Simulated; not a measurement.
# Cu4Ce2, PBE +U: a self-consistent calculation at fixed positions

Program: an electronic-structure code (development build), plane waves with its own PAW datasets. The cell matches entry 2310301 of the Crystallography Open Database, at 1.048 times its volume per atom.

## Input

Lengths are in Å, energies in eV and positions fractional. Keys for the starting density, mixing and convergence are left out.

```yaml
crystal:
  lattice:
    - [-2.24967594, 3.58018406, 3.82901955]
    - [2.24967594, -3.58018406, 3.82901955]
    - [2.24967594, 3.58018406, -3.82901955]
  atoms:
    - { symbol: Cu, position: [0.2158, 0.1648, 0.051], spin: 1.0 }
    - { symbol: Cu, position: [0.6138, 0.1648, 0.449], spin: 1.0 }
    - { symbol: Cu, position: [0.7842, 0.8352, 0.949], spin: 1.0 }
    - { symbol: Cu, position: [0.3862, 0.8352, 0.551], spin: 1.0 }
    - { symbol: Ce, position: [0.7877, 0.5377, 0.25], spin: 1.0 }
    - { symbol: Ce, position: [0.2123, 0.4623, 0.75], spin: 1.0 }
kpoints:
  mp_grid: { grid: [4, 5, 5], shift: [0.5, 0.5, 0.5] }
magnetization:
  spin_polarized: true
scf:
  occupations: { method: gaussian, width: 0.0197 }
hamiltonian:
  pseudopotentials: { kind: paw }
  xc: pbe
  hubbard:
    projectors: all-electron-ortho-atomic
    sites:
      - { species: Ce, l: f, u: 4.09, j: 0.67 }
      - { species: Cu, l: d, u: 2.76, j: 0.47 }
basis:
  ecutwfc: 420
```

## Result

- Free energy: -39650.5590 eV per cell, -6608.4265 eV per atom (its zero depends on the PAW datasets)
- Energy extrapolated to zero smearing: -39650.5588 eV per cell
- Valence electrons: 100
- k-points at the start of the run: 50 (the crystal's symmetry wasn't imposed)
- Spin: collinear
- Total spin moment of the cell: about 2.2 μB

Electrons near each atom are the smooth valence density's integral over a sphere (radii in Å: Cu 1.40, Ce 1.40). The spheres may overlap, only waves up to 11 Å⁻¹ are summed, and the values aren't ionic charges. The spin moments are the program's own, from other spheres that don't overlap.

| Atom | Electrons | Spin moment, μB |
|---|---|---|
| Cu 1 | 18.48 | 0.00 |
| Cu 2 | 18.48 | 0.00 |
| Cu 3 | 18.48 | 0.00 |
| Cu 4 | 18.48 | 0.00 |
| Ce 5 | 9.31 | 1.01 |
| Ce 6 | 9.31 | 1.01 |

Long-wave Fourier components of the smooth valence density, as its integral over the cell times exp(-iG·r), in electrons:

| h k l | d, Å | Re | Im |
|---|---|---|---|
| 0 1 -1 | 5.230 | 14.8 | 0.00 |
| 1 0 0 | 5.230 | -14.8 | 0.00 |
| 0 1 0 | 3.879 | 20.2 | 0.00 |
| 1 0 -1 | 3.879 | 20.2 | 0.00 |
| 1 1 -1 | 3.829 | -19.3 | 0.00 |
| 1 -1 1 | 3.580 | 38.5 | 0.00 |
| 0 2 -1 | 2.701 | 18.7 | 0.01 |
| 1 1 0 | 2.701 | -18.7 | 0.01 |
| 1 1 -2 | 2.701 | 18.7 | 0.01 |
| 2 0 -1 | 2.701 | -18.7 | 0.01 |
| 0 1 -2 | 2.631 | 29.2 | 0.00 |
| 1 0 1 | 2.631 | 29.2 | 0.00 |
| 1 -2 1 | 2.631 | 29.2 | 0.00 |
| 2 -1 0 | 2.631 | 29.3 | 0.00 |

This state isn't known to be the ground state. An open f shell has many self-consistent states, and a run often ends in a higher one.
